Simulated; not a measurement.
# Cu3O7HoF2, revPBE: a self-consistent calculation at fixed positions

Program: an electronic-structure code (development build), plane waves with its own PAW datasets. The cell is a known structure type with other elements put in, at an estimated volume. It was generated, and needn't be a real material.

## Input

Lengths are in Å, energies in eV and positions fractional. Keys for the starting density, mixing and convergence are left out.

```yaml
crystal:
  lattice:
    - [3.42683345, 0.0, 0.0]
    - [0.0, 3.47667808, 0.0]
    - [0.0, 0.0, 10.44427586]
  atoms:
    - { symbol: Cu, position: [0.0, 0.0, 0.0] }
    - { symbol: O, position: [0.0, 0.5, 0.0] }
    - { symbol: Ho, position: [0.5, 0.5, 0.5] }
    - { symbol: O, position: [0.5, 0.0, 0.361] }
    - { symbol: O, position: [0.5, 0.0, 0.639] }
    - { symbol: O, position: [0.0, 0.5, 0.357] }
    - { symbol: O, position: [0.0, 0.5, 0.643] }
    - { symbol: Cu, position: [0.0, 0.0, 0.35] }
    - { symbol: Cu, position: [0.0, 0.0, 0.65] }
    - { symbol: O, position: [0.0, 0.0, 0.166] }
    - { symbol: O, position: [0.0, 0.0, 0.834] }
    - { symbol: F, position: [0.5, 0.5, 0.1824] }
    - { symbol: F, position: [0.5, 0.5, 0.8176] }
kpoints:
  mp_grid: { grid: [5, 5, 2], shift: [0.5, 0.5, 0.0] }
magnetization:
  spin_polarized: false
scf:
  occupations: { method: fermi_dirac }
  lower_state_search: "off"
hamiltonian:
  pseudopotentials: { kind: paw }
  xc: revpbe
basis:
  ecutwfc: 420
```

## Result

- Free energy: -36790.5505 eV per cell, -2830.0423 eV per atom (its zero depends on the PAW datasets)
- Energy extrapolated to zero smearing: -36790.1630 eV per cell
- Valence electrons: 134
- k-points at the start of the run: 18
- Spin: not polarised

Electrons near each atom are the smooth valence density's integral over a sphere (radii in Å: Cu 1.40, O 0.95, Ho 1.40, F 0.96). The spheres may overlap, only waves up to 11 Å⁻¹ are summed, and the values aren't ionic charges.

| Atom | Electrons |
|---|---|
| Cu 1 | 20.56 |
| O 2 | 5.58 |
| Ho 3 | 19.34 |
| O 4 | 5.86 |
| O 5 | 5.86 |
| O 6 | 5.82 |
| O 7 | 5.82 |
| Cu 8 | 21.25 |
| Cu 9 | 21.25 |
| O 10 | 5.46 |
| O 11 | 5.46 |
| F 12 | 6.46 |
| F 13 | 6.46 |

Long-wave Fourier components of the smooth valence density, as its integral over the cell times exp(-iG·r), in electrons:

| h k l | d, Å | Re | Im |
|---|---|---|---|
| 0 0 1 | 10.444 | -20.6 | 0.00 |
| 0 0 2 | 5.222 | 11.2 | 0.00 |
| 0 0 3 | 3.481 | 30.3 | 0.00 |
| 0 1 0 | 3.477 | 23.7 | 0.00 |
| 1 0 0 | 3.427 | 33.0 | 0.00 |
| 0 1 1 | 3.299 | 6.82 | 0.00 |
| 0 1 -1 | 3.299 | 6.82 | 0.00 |
| 1 0 1 | 3.256 | 16.3 | 0.00 |
| 1 0 -1 | 3.256 | 16.3 | 0.00 |
| 0 1 2 | 2.894 | -8.85 | 0.00 |
| 0 1 -2 | 2.894 | -8.85 | 0.00 |
| 1 0 2 | 2.865 | -1.09 | 0.00 |
| 1 0 -2 | 2.865 | -1.09 | 0.00 |
| 0 0 4 | 2.611 | -12.4 | 0.00 |

This state isn't known to be the ground state.
